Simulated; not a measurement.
# K2Ge2H4C4, r2SCAN with spin-orbit coupling: a self-consistent calculation at fixed positions

Program: an electronic-structure code (development build), plane waves with its own PAW datasets. The cell is a known structure type with other elements put in, at an estimated volume. It was generated, and needn't be a real material.

## Input

Lengths are in Å, energies in eV and positions fractional. Keys for the starting density, mixing and convergence are left out.

```yaml
crystal:
  lattice:
    - [3.606346, 3.597519, 0.0]
    - [3.606346, -3.597519, 0.0]
    - [3.12765, 0.0, -6.354824]
  atoms:
    - { symbol: K, position: [0.64284, 0.35716, 0.75] }
    - { symbol: K, position: [0.35716, 0.64284, 0.25] }
    - { symbol: Ge, position: [0.17744, 0.82256, 0.75] }
    - { symbol: Ge, position: [0.82256, 0.17744, 0.25] }
    - { symbol: H, position: [0.947, 0.815, 0.888] }
    - { symbol: H, position: [0.185, 0.053, 0.612] }
    - { symbol: H, position: [0.053, 0.185, 0.112] }
    - { symbol: H, position: [0.815, 0.947, 0.388] }
    - { symbol: C, position: [0.39997, 0.83463, 0.83945] }
    - { symbol: C, position: [0.16537, 0.60003, 0.66055] }
    - { symbol: C, position: [0.60003, 0.16537, 0.16055] }
    - { symbol: C, position: [0.83463, 0.39997, 0.33945] }
kpoints:
  mp_grid: { grid: [4, 4, 3], shift: [0.5, 0.5, 0.5] }
magnetization:
  noncollinear: true
  spin_orbit: true
scf:
  occupations: { method: fermi_dirac }
hamiltonian:
  pseudopotentials: { kind: paw_fr }
  xc: r2scan
basis:
  ecutwfc: 500
```

## Result

- Free energy: -12714.7568 eV per cell, -1059.5631 eV per atom (its zero depends on the PAW datasets)
- Energy extrapolated to zero smearing: -12714.5808 eV per cell
- Valence electrons: 66
- k-points at the start of the run: 16
- Spin: spinor wavefunctions, with every site's spin moment under 0.01 μB

Electrons near each atom are the smooth valence density's integral over a sphere (radii in Å: K 1.40, Ge 1.40, H 0.66, C 1.06). The spheres may overlap, only waves up to 11 Å⁻¹ are summed, and the values aren't ionic charges.

| Atom | Electrons |
|---|---|
| K 1 | 7.93 |
| K 2 | 7.93 |
| Ge 3 | 16.18 |
| Ge 4 | 16.18 |
| H 5 | 0.87 |
| H 6 | 0.87 |
| H 7 | 0.87 |
| H 8 | 0.87 |
| C 9 | 4.10 |
| C 10 | 4.10 |
| C 11 | 4.10 |
| C 12 | 4.10 |

Long-wave Fourier components of the smooth valence density, as its integral over the cell times exp(-iG·r), in electrons:

| h k l | d, Å | Re | Im |
|---|---|---|---|
| 0 1 0 | 4.811 | 1.99 | 0.00 |
| 1 0 0 | 4.811 | 1.99 | 0.00 |
| 0 1 1 | 4.638 | -14.9 | 0.00 |
| 1 0 1 | 4.638 | 14.9 | 0.00 |
| 1 -1 0 | 3.598 | -23.7 | 0.00 |
| 0 1 -1 | 3.344 | 19.9 | 0.00 |
| 1 0 -1 | 3.344 | -19.9 | 0.00 |
| 1 1 0 | 3.236 | 32.0 | 0.00 |
| 0 0 2 | 3.177 | -34.4 | 0.00 |
| 0 1 2 | 3.174 | -4.46 | 0.00 |
| 1 0 2 | 3.174 | -4.46 | 0.00 |
| 1 -1 1 | 3.131 | 23.8 | 0.00 |
| 1 -1 -1 | 3.131 | -23.8 | 0.00 |
| 1 1 2 | 3.034 | -23.8 | 0.00 |

A later search on this cell and these settings reached a lower state, so the state above isn't the ground state.
